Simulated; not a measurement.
# GaMn3N3Sr2Zn, PBE: a self-consistent calculation at fixed positions

Program: an electronic-structure code (development build), plane waves with its own PAW datasets. The cell is a stack of two films. It was generated, and needn't be a real material.

## Input

Lengths are in Å, energies in eV and positions fractional. Keys for the starting density, mixing and convergence are left out.

```yaml
crystal:
  lattice:
    - [3.851498, 0.038548, -0.11006]
    - [0.038548, 3.908586, -0.015871]
    - [-0.321479, -0.046358, 10.976396]
  atoms:
    - { symbol: Ga, position: [0.043306, 0.984538, 0.286246] }
    - { symbol: Mn, position: [0.039403, 0.443153, 0.096528] }
    - { symbol: Mn, position: [0.509123, 0.964619, 0.103077] }
    - { symbol: Mn, position: [0.546633, 0.414753, 0.252882] }
    - { symbol: "N", position: [0.564716, 0.469834, 0.095448] }
    - { symbol: Sr, position: [0.165648, 0.347701, 0.64059] }
    - { symbol: Sr, position: [0.68149, 0.858715, 0.862786] }
    - { symbol: Zn, position: [0.645279, 0.869528, 0.478605] }
    - { symbol: "N", position: [0.168404, 0.316049, 0.884155] }
    - { symbol: "N", position: [0.703913, 0.86738, 0.645446] }
kpoints:
  mp_grid: { grid: [5, 5, 2], shift: [0.0, 0.5, 0.5] }
magnetization:
  spin_polarized: false
scf:
  occupations: { method: cold, width: 0.0432 }
  lower_state_search: "off"
hamiltonian:
  pseudopotentials: { kind: paw }
  xc: pbe
basis:
  ecutwfc: 420
```

## Result

- Free energy: -27038.3274 eV per cell, -2703.8327 eV per atom (its zero depends on the PAW datasets)
- Energy extrapolated to zero smearing: -27038.3288 eV per cell
- Valence electrons: 105
- k-points at the start of the run: 25
- Spin: not polarised

Electrons near each atom are the smooth valence density's integral over a sphere (radii in Å: Ga 1.40, Mn 1.40, N 1.02, Sr 1.40, Zn 1.40). The spheres may overlap, only waves up to 11 Å⁻¹ are summed, and the values aren't ionic charges.

| Atom | Electrons |
|---|---|
| Ga 1 | 11.99 |
| Mn 2 | 14.99 |
| Mn 3 | 14.91 |
| Mn 4 | 15.09 |
| N 5 | 5.19 |
| Sr 6 | 8.10 |
| Sr 7 | 8.18 |
| Zn 8 | 11.51 |
| N 9 | 4.52 |
| N 10 | 4.78 |

Long-wave Fourier components of the smooth valence density, as its integral over the cell times exp(-iG·r), in electrons:

| h k l | d, Å | Re | Im |
|---|---|---|---|
| 0 0 1 | 10.963 | 13.8 | -26.7 |
| 0 0 2 | 5.481 | -6.83 | -20.8 |
| 0 1 0 | 3.908 | 4.66 | -1.32 |
| 1 0 0 | 3.846 | -9.79 | 8.23 |
| 1 0 -1 | 3.696 | -0.90 | -11.5 |
| 0 1 -1 | 3.690 | -4.75 | -9.53 |
| 0 1 1 | 3.672 | -14.7 | -5.24 |
| 0 0 3 | 3.654 | -7.92 | 0.66 |
| 1 0 1 | 3.566 | -0.03 | 0.02 |
| 1 0 -2 | 3.237 | 0.63 | 0.43 |
| 0 1 -2 | 3.193 | 9.58 | -0.86 |
| 0 1 2 | 3.171 | -1.70 | 18.9 |
| 1 0 2 | 3.066 | -6.39 | 8.34 |
| 1 1 0 | 2.768 | -20.7 | 0.74 |

This state isn't known to be the ground state.
